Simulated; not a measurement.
# C8Sc6Te2, a composed functional: a self-consistent calculation at fixed positions

Program: an electronic-structure code (development build), plane waves with its own PAW datasets. The cell is a known structure type with other elements put in, then strained and with its atoms displaced. It was generated, and needn't be a real material.

## Input

Lengths are in Å, energies in eV and positions fractional. Keys for the starting density, mixing and convergence are left out.

```yaml
crystal:
  lattice:
    - [6.214587, -0.080611, -0.12823]
    - [3.195403, -6.794702, -0.030869]
    - [1.768681, 0.007992, -5.566345]
  atoms:
    - { symbol: C, position: [0.28735, 0.258536, 0.926218] }
    - { symbol: C, position: [0.44431, 0.259255, 0.086833] }
    - { symbol: C, position: [0.710402, 0.745906, 0.07888] }
    - { symbol: C, position: [0.543339, 0.734671, 0.920727] }
    - { symbol: C, position: [0.038087, 0.739122, 0.423068] }
    - { symbol: C, position: [0.203481, 0.749795, 0.58497] }
    - { symbol: C, position: [0.952751, 0.259279, 0.575032] }
    - { symbol: C, position: [0.787828, 0.256747, 0.420265] }
    - { symbol: Sc, position: [0.184401, 0.623527, 0.009579] }
    - { symbol: Sc, position: [0.807223, 0.374839, 0.998295] }
    - { symbol: Sc, position: [0.306712, 0.383206, 0.493479] }
    - { symbol: Sc, position: [0.691332, 0.60976, 0.505945] }
    - { symbol: Sc, position: [0.762368, 0.995494, 0.759259] }
    - { symbol: Sc, position: [0.240199, 0.004354, 0.23957] }
    - { symbol: Te, position: [0.264312, 0.004278, 0.734478] }
    - { symbol: Te, position: [0.718732, 0.002605, 0.27307] }
kpoints:
  mp_grid: { grid: [4, 3, 3], shift: [0.0, 0.0, 0.0] }
magnetization:
  spin_polarized: false
scf:
  occupations: { method: tetrahedron }
  lower_state_search: "off"
hamiltonian:
  pseudopotentials: { kind: paw }
  xc: { exchange: r2scan, correlation: pbesol }
basis:
  ecutwfc: 500
```

## Result

- Free energy: -28890.5623 eV per cell, -1805.6601 eV per atom (its zero depends on the PAW datasets)
- Valence electrons: 130
- k-points at the start of the run: 19
- Spin: not polarised

Electrons near each atom are the smooth valence density's integral over a sphere (radii in Å: C 1.06, Sc 1.40, Te 1.40). The spheres may overlap, only waves up to 11 Å⁻¹ are summed, and the values aren't ionic charges.

| Atom | Electrons |
|---|---|
| C 1 | 3.82 |
| C 2 | 3.86 |
| C 3 | 3.75 |
| C 4 | 3.76 |
| C 5 | 3.76 |
| C 6 | 3.75 |
| C 7 | 3.84 |
| C 8 | 3.82 |
| Sc 9 | 9.44 |
| Sc 10 | 9.43 |
| Sc 11 | 9.47 |
| Sc 12 | 9.46 |
| Sc 13 | 9.55 |
| Sc 14 | 9.55 |
| Te 15 | 14.27 |
| Te 16 | 14.28 |

Long-wave Fourier components of the smooth valence density, as its integral over the cell times exp(-iG·r), in electrons:

| h k l | d, Å | Re | Im |
|---|---|---|---|
| 0 1 0 | 6.752 | 17.7 | -0.97 |
| 0 0 1 | 5.528 | -2.13 | -0.58 |
| 1 1 0 | 5.449 | -2.57 | -0.04 |
| 1 0 0 | 5.338 | -1.83 | -0.10 |
| 1 1 1 | 4.620 | 12.4 | 0.83 |
| 1 0 1 | 4.580 | 9.71 | 0.55 |
| 0 1 -1 | 4.301 | -0.46 | 0.00 |
| 0 1 1 | 4.255 | -2.07 | 0.72 |
| 1 2 0 | 3.624 | -3.81 | 0.32 |
| 1 -1 0 | 3.527 | -1.72 | -0.87 |
| 1 1 -1 | 3.411 | -11.3 | -1.37 |
| 0 2 0 | 3.376 | 15.1 | -0.69 |
| 1 0 -1 | 3.372 | -9.36 | -1.94 |
| 1 2 1 | 3.335 | -10.3 | -0.47 |

This state isn't known to be the ground state.
